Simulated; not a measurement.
# BaZn2Li2Si2, r2SCAN: a self-consistent calculation at fixed positions

Program: an electronic-structure code (development build), plane waves with its own PAW datasets. The cell is a known structure type with other elements put in, then strained and with its atoms displaced. It was generated, and needn't be a real material.

## Input

Lengths are in Å, energies in eV and positions fractional. Keys for the starting density, mixing and convergence are left out.

```yaml
crystal:
  lattice:
    - [2.272791, 3.932952, -0.031416]
    - [-2.301797, 3.949699, -0.013129]
    - [-2.326818, 1.273362, 8.773218]
  atoms:
    - { symbol: Ba, position: [0.012183, 0.990072, 0.005288] }
    - { symbol: Zn, position: [0.904476, 0.23328, 0.595] }
    - { symbol: Zn, position: [0.20271, 0.680425, 0.436642] }
    - { symbol: Li, position: [0.432864, 0.153283, 0.304671] }
    - { symbol: Li, position: [0.544459, 0.816098, 0.694505] }
    - { symbol: Si, position: [0.773082, 0.460901, 0.275916] }
    - { symbol: Si, position: [0.235508, 0.52583, 0.722697] }
kpoints:
  mp_grid: { grid: [5, 5, 2], shift: [0.0, 0.5, 0.5] }
magnetization:
  spin_polarized: false
scf:
  occupations: { method: fermi_dirac }
  lower_state_search: "off"
hamiltonian:
  pseudopotentials: { kind: paw }
  xc: r2scan
basis:
  ecutwfc: 500
```

## Result

- Free energy: -14305.5055 eV per cell, -2043.6436 eV per atom (its zero depends on the PAW datasets)
- Energy extrapolated to zero smearing: -14305.4815 eV per cell
- Valence electrons: 48
- k-points at the start of the run: 25
- Spin: not polarised

Electrons near each atom are the smooth valence density's integral over a sphere (radii in Å: Ba 1.40, Zn 1.40, Li 1.40, Si 1.40). The spheres may overlap, only waves up to 11 Å⁻¹ are summed, and the values aren't ionic charges.

| Atom | Electrons |
|---|---|
| Ba 1 | 7.34 |
| Zn 2 | 11.06 |
| Zn 3 | 11.06 |
| Li 4 | 2.75 |
| Li 5 | 2.84 |
| Si 6 | 3.07 |
| Si 7 | 3.16 |

Long-wave Fourier components of the smooth valence density, as its integral over the cell times exp(-iG·r), in electrons:

| h k l | d, Å | Re | Im |
|---|---|---|---|
| 0 0 1 | 8.771 | -14.5 | 1.66 |
| 0 0 2 | 4.385 | 8.25 | -2.57 |
| 0 1 1 | 3.925 | 12.4 | 1.72 |
| 1 1 0 | 3.904 | 15.6 | -1.47 |
| 1 0 0 | 3.893 | 12.2 | -4.42 |
| 0 1 0 | 3.799 | 0.17 | -0.49 |
| 1 0 -1 | 3.791 | 1.28 | 0.71 |
| 1 1 1 | 3.764 | -0.29 | 1.18 |
| 0 1 2 | 3.400 | -8.54 | -0.98 |
| 1 1 -1 | 3.398 | -11.4 | -0.73 |
| 1 0 1 | 3.364 | -7.76 | 6.36 |
| 1 0 -2 | 3.175 | 0.05 | 0.92 |
| 0 1 -1 | 3.167 | 1.79 | -1.41 |
| 1 1 2 | 3.138 | 1.07 | 0.82 |

This state isn't known to be the ground state.
